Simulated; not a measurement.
# Bi2O4IK, r2SCAN: a self-consistent calculation at fixed positions

Program: an electronic-structure code (development build), plane waves with its own PAW datasets. The cell is a known structure type with other elements put in, then strained and with its atoms displaced. It was generated, and needn't be a real material.

## Input

Lengths are in Å, energies in eV and positions fractional. Keys for the starting density, mixing and convergence are left out.

```yaml
crystal:
  lattice:
    - [3.707307, -0.029852, -0.058744]
    - [-0.029852, 3.925126, -0.094516]
    - [-0.143134, -0.230297, 9.725608]
  atoms:
    - { symbol: Bi, position: [0.53591, 0.512025, 0.735566] }
    - { symbol: Bi, position: [0.529332, 0.541146, 0.267873] }
    - { symbol: O, position: [0.570296, 0.974104, 0.839368] }
    - { symbol: O, position: [0.075524, 0.486113, 0.853794] }
    - { symbol: O, position: [0.522029, 0.017005, 0.153109] }
    - { symbol: O, position: [0.981735, 0.477438, 0.147933] }
    - { symbol: I, position: [0.009428, 0.982511, 0.505806] }
    - { symbol: K, position: [0.99467, 0.975847, 0.997657] }
kpoints:
  mp_grid: { grid: [5, 5, 2], shift: [0.5, 0.5, 0.5] }
magnetization:
  spin_polarized: false
scf:
  occupations: { method: cold, width: 0.05 }
  lower_state_search: "off"
hamiltonian:
  pseudopotentials: { kind: paw }
  xc: r2scan
basis:
  ecutwfc: 500
```

## Result

- Free energy: -36161.5633 eV per cell, -4520.1954 eV per atom (its zero depends on the PAW datasets)
- Energy extrapolated to zero smearing: -36161.5620 eV per cell
- Valence electrons: 80
- k-points at the start of the run: 25
- Spin: not polarised

Electrons near each atom are the smooth valence density's integral over a sphere (radii in Å: Bi 1.40, O 0.95, I 1.40, K 1.40). The spheres may overlap, only waves up to 11 Å⁻¹ are summed, and the values aren't ionic charges.

| Atom | Electrons |
|---|---|
| Bi 1 | 12.86 |
| Bi 2 | 12.77 |
| O 3 | 5.65 |
| O 4 | 5.62 |
| O 5 | 5.56 |
| O 6 | 5.60 |
| I 7 | 15.12 |
| K 8 | 8.22 |

Long-wave Fourier components of the smooth valence density, as its integral over the cell times exp(-iG·r), in electrons:

| h k l | d, Å | Re | Im |
|---|---|---|---|
| 0 0 1 | 9.714 | 3.21 | 0.86 |
| 0 0 2 | 4.857 | -8.49 | -0.47 |
| 0 1 0 | 3.921 | -0.79 | 4.65 |
| 1 0 0 | 3.706 | -0.57 | 4.41 |
| 0 1 -1 | 3.699 | -4.58 | -1.62 |
| 0 1 1 | 3.577 | -3.90 | -0.92 |
| 1 0 -1 | 3.499 | -3.82 | 0.56 |
| 1 0 1 | 3.427 | -2.50 | 1.25 |
| 0 0 3 | 3.238 | -18.0 | 0.73 |
| 0 1 -2 | 3.125 | 31.9 | 0.62 |
| 1 0 -2 | 2.991 | 29.7 | -3.36 |
| 0 1 2 | 2.982 | 27.3 | -1.54 |
| 1 0 2 | 2.903 | 31.5 | -4.89 |
| 1 -1 0 | 2.716 | 12.3 | 2.21 |

This state isn't known to be the ground state.
